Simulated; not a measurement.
# IBi, r2SCAN: a self-consistent calculation at fixed positions

Program: an electronic-structure code (development build), plane waves with its own PAW datasets. The cell is a known structure type with other elements put in, at an estimated volume. It was generated, and needn't be a real material.

## Input

Lengths are in Å, energies in eV and positions fractional. Keys for the starting density, mixing and convergence are left out.

```yaml
crystal:
  lattice:
    - [0.0, 3.407744, 3.407744]
    - [3.407744, 0.0, 3.407744]
    - [3.407744, 3.407744, 0.0]
  atoms:
    - { symbol: I, position: [0.0, 0.0, 0.0] }
    - { symbol: Bi, position: [0.5, 0.5, 0.5] }
kpoints:
  mp_grid: { grid: [5, 5, 5], shift: [0.0, 0.0, 0.0] }
magnetization:
  spin_polarized: false
scf:
  occupations: { method: gaussian, width: 0.0415 }
  lower_state_search: "off"
hamiltonian:
  pseudopotentials: { kind: paw }
  xc: r2scan
basis:
  ecutwfc: 500
```

## Result

- Free energy: -19938.3910 eV per cell, -9969.1955 eV per atom (its zero depends on the PAW datasets)
- Energy extrapolated to zero smearing: -19938.3905 eV per cell
- Valence electrons: 32
- k-points at the start of the run: 10
- Spin: not polarised

Electrons near each atom are the smooth valence density's integral over a sphere (radii in Å: I 1.40, Bi 1.40). The spheres may overlap, only waves up to 11 Å⁻¹ are summed, and the values aren't ionic charges.

| Atom | Electrons |
|---|---|
| I 1 | 14.96 |
| Bi 2 | 12.67 |

Long-wave Fourier components of the smooth valence density, as the integral over the cell of the density times exp(-iG·r), in electrons:

| h k l | d, Å | Re | Im |
|---|---|---|---|
| 0 0 1 | 3.935 | 2.25 | 0.00 |
| 0 1 0 | 3.935 | 2.25 | 0.00 |
| 1 0 0 | 3.935 | 2.25 | 0.00 |
| 1 1 1 | 3.935 | 2.25 | 0.00 |
| 0 1 1 | 3.408 | 20.0 | 0.00 |
| 1 0 1 | 3.408 | 20.0 | 0.00 |
| 1 1 0 | 3.408 | 20.0 | 0.00 |
| 0 1 -1 | 2.410 | 14.1 | 0.00 |
| 1 0 -1 | 2.410 | 14.1 | 0.00 |
| 1 1 2 | 2.410 | 14.1 | 0.00 |
| 1 -1 0 | 2.410 | 14.1 | 0.00 |
| 1 2 1 | 2.410 | 14.1 | 0.00 |
| 2 1 1 | 2.410 | 14.1 | 0.00 |
| 0 1 2 | 2.055 | 2.05 | 0.00 |

This state isn't known to be the ground state.
